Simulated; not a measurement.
# Ta2O7K2Sr, r2SCAN with spin-orbit coupling: a self-consistent calculation at fixed positions

Program: an electronic-structure code (development build), plane waves with its own PAW datasets. The cell is strained, with displaced atoms. It was generated, and needn't be a real material.

## Input

Lengths are in Å, energies in eV and positions fractional. Keys for the starting density, mixing and convergence are left out.

```yaml
crystal:
  lattice:
    - [0.026392, 4.118626, -0.034579]
    - [4.057436, 0.026392, -0.068963]
    - [2.230379, 2.167007, -11.000532]
  atoms:
    - { symbol: Ta, position: [0.398045, 0.408066, 0.186289] }
    - { symbol: Ta, position: [0.59509, 0.578067, 0.817847] }
    - { symbol: O, position: [0.684838, 0.690839, 0.644426] }
    - { symbol: O, position: [0.298808, 0.324005, 0.358061] }
    - { symbol: O, position: [0.510226, 0.495127, 0.003692] }
    - { symbol: O, position: [0.099662, 0.594751, 0.834519] }
    - { symbol: O, position: [0.557452, 0.080235, 0.831301] }
    - { symbol: O, position: [0.895042, 0.438684, 0.181296] }
    - { symbol: O, position: [0.423405, 0.93803, 0.171133] }
    - { symbol: K, position: [0.194993, 0.189813, 0.60782] }
    - { symbol: K, position: [0.806039, 0.813152, 0.383898] }
    - { symbol: Sr, position: [0.016115, 0.981994, 0.999089] }
kpoints:
  mp_grid: { grid: [5, 5, 2], shift: [0.5, 0.0, 0.0] }
magnetization:
  noncollinear: true
  spin_orbit: true
scf:
  occupations: { method: fermi_dirac }
hamiltonian:
  pseudopotentials: { kind: paw_fr }
  xc: r2scan
basis:
  ecutwfc: 500
```

## Result

- Free energy: -30472.5742 eV per cell, -2539.3812 eV per atom (its zero depends on the PAW datasets)
- Energy extrapolated to zero smearing: -30472.5742 eV per cell
- Valence electrons: 96
- k-points at the start of the run: 26
- Spin: spinor wavefunctions, with every site's spin moment under 0.01 μB

Electrons near each atom are the smooth valence density's integral over a sphere (radii in Å: Ta 1.40, O 0.95, K 1.40, Sr 1.40). The spheres may overlap, only waves up to 11 Å⁻¹ are summed, and the values aren't ionic charges.

| Atom | Electrons |
|---|---|
| Ta 1 | 11.78 |
| Ta 2 | 11.67 |
| O 3 | 5.70 |
| O 4 | 5.72 |
| O 5 | 5.83 |
| O 6 | 5.77 |
| O 7 | 5.79 |
| O 8 | 5.77 |
| O 9 | 5.79 |
| K 10 | 7.84 |
| K 11 | 7.84 |
| Sr 12 | 8.02 |

Long-wave Fourier components of the smooth valence density, as the integral over the cell of the density times exp(-iG·r), in electrons:

| h k l | d, Å | Re | Im |
|---|---|---|---|
| 0 0 1 | 10.943 | 15.8 | -0.83 |
| 0 0 2 | 5.471 | -13.2 | 1.07 |
| 1 0 1 | 4.059 | -13.5 | -1.16 |
| 1 0 0 | 4.035 | -13.3 | -1.24 |
| 0 1 1 | 4.012 | -13.7 | 1.40 |
| 0 1 0 | 3.963 | -12.7 | 0.47 |
| 0 0 3 | 3.648 | -8.39 | 2.28 |
| 1 0 2 | 3.612 | 4.22 | -0.05 |
| 0 1 2 | 3.597 | 3.70 | -0.36 |
| 1 0 -1 | 3.561 | 0.66 | 0.42 |
| 0 1 -1 | 3.494 | 2.44 | 0.36 |
| 0 1 3 | 3.027 | 15.5 | 0.58 |
| 1 0 3 | 3.025 | 16.5 | 1.96 |
| 1 0 -2 | 2.975 | 13.6 | -1.31 |

This state isn't known to be the ground state.
